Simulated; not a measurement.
# CeSi2Au2, PBE: a self-consistent calculation at fixed positions

Program: an electronic-structure code (development build), plane waves with its own PAW datasets. The cell is a known structure type with other elements put in, at an estimated volume. It was generated, and needn't be a real material.

## Input

Lengths are in Å, energies in eV and positions fractional. Keys for the starting density, mixing and convergence are left out.

```yaml
crystal:
  lattice:
    - [0.0, 4.326618, 0.0]
    - [4.326618, 0.0, 0.0]
    - [2.163309, 2.163309, -5.122966]
  atoms:
    - { symbol: Ce, position: [0.0, 0.0, 0.0] }
    - { symbol: Si, position: [0.39, 0.39, 0.22] }
    - { symbol: Si, position: [0.61, 0.61, 0.78] }
    - { symbol: Au, position: [0.75, 0.25, 0.5] }
    - { symbol: Au, position: [0.25, 0.75, 0.5] }
kpoints:
  mp_grid: { grid: [5, 5, 4], shift: [0.0, 0.0, 0.5] }
magnetization:
  spin_polarized: false
scf:
  occupations: { method: fermi_dirac, width: 0.039 }
  lower_state_search: "off"
hamiltonian:
  pseudopotentials: { kind: paw }
  xc: pbe
basis:
  ecutwfc: 420
```

## Result

- Free energy: -34148.7993 eV per cell, -6829.7599 eV per atom (its zero depends on the PAW datasets)
- Energy extrapolated to zero smearing: -34148.7814 eV per cell
- Valence electrons: 58
- k-points at the start of the run: 30
- Spin: not polarised

Electrons near each atom are the smooth valence density's integral over a sphere (radii in Å: Ce 1.40, Si 1.40, Au 1.40). The spheres may overlap, only waves up to 11 Å⁻¹ are summed, and the values aren't ionic charges.

| Atom | Electrons |
|---|---|
| Ce 1 | 9.28 |
| Si 2 | 3.57 |
| Si 3 | 3.57 |
| Au 4 | 17.99 |
| Au 5 | 17.99 |

Long-wave Fourier components of the smooth valence density, as its integral over the cell times exp(-iG·r), in electrons:

| h k l | d, Å | Re | Im |
|---|---|---|---|
| 0 0 1 | 5.123 | -22.4 | 0.00 |
| 0 1 0 | 3.986 | 3.67 | 0.00 |
| 0 1 1 | 3.986 | 3.67 | 0.00 |
| 1 0 0 | 3.986 | 3.67 | 0.00 |
| 1 0 1 | 3.986 | 3.67 | 0.00 |
| 1 1 1 | 3.059 | -16.9 | 0.00 |
| 1 -1 0 | 3.059 | -16.9 | 0.00 |
| 0 1 2 | 2.681 | 4.29 | 0.00 |
| 0 1 -1 | 2.681 | 4.29 | 0.00 |
| 1 0 2 | 2.681 | 4.29 | 0.00 |
| 1 0 -1 | 2.681 | 4.29 | 0.00 |
| 1 1 0 | 2.627 | 24.3 | 0.00 |
| 1 1 2 | 2.627 | 24.3 | 0.00 |
| 1 -1 1 | 2.627 | 24.3 | 0.00 |

This state isn't known to be the ground state.
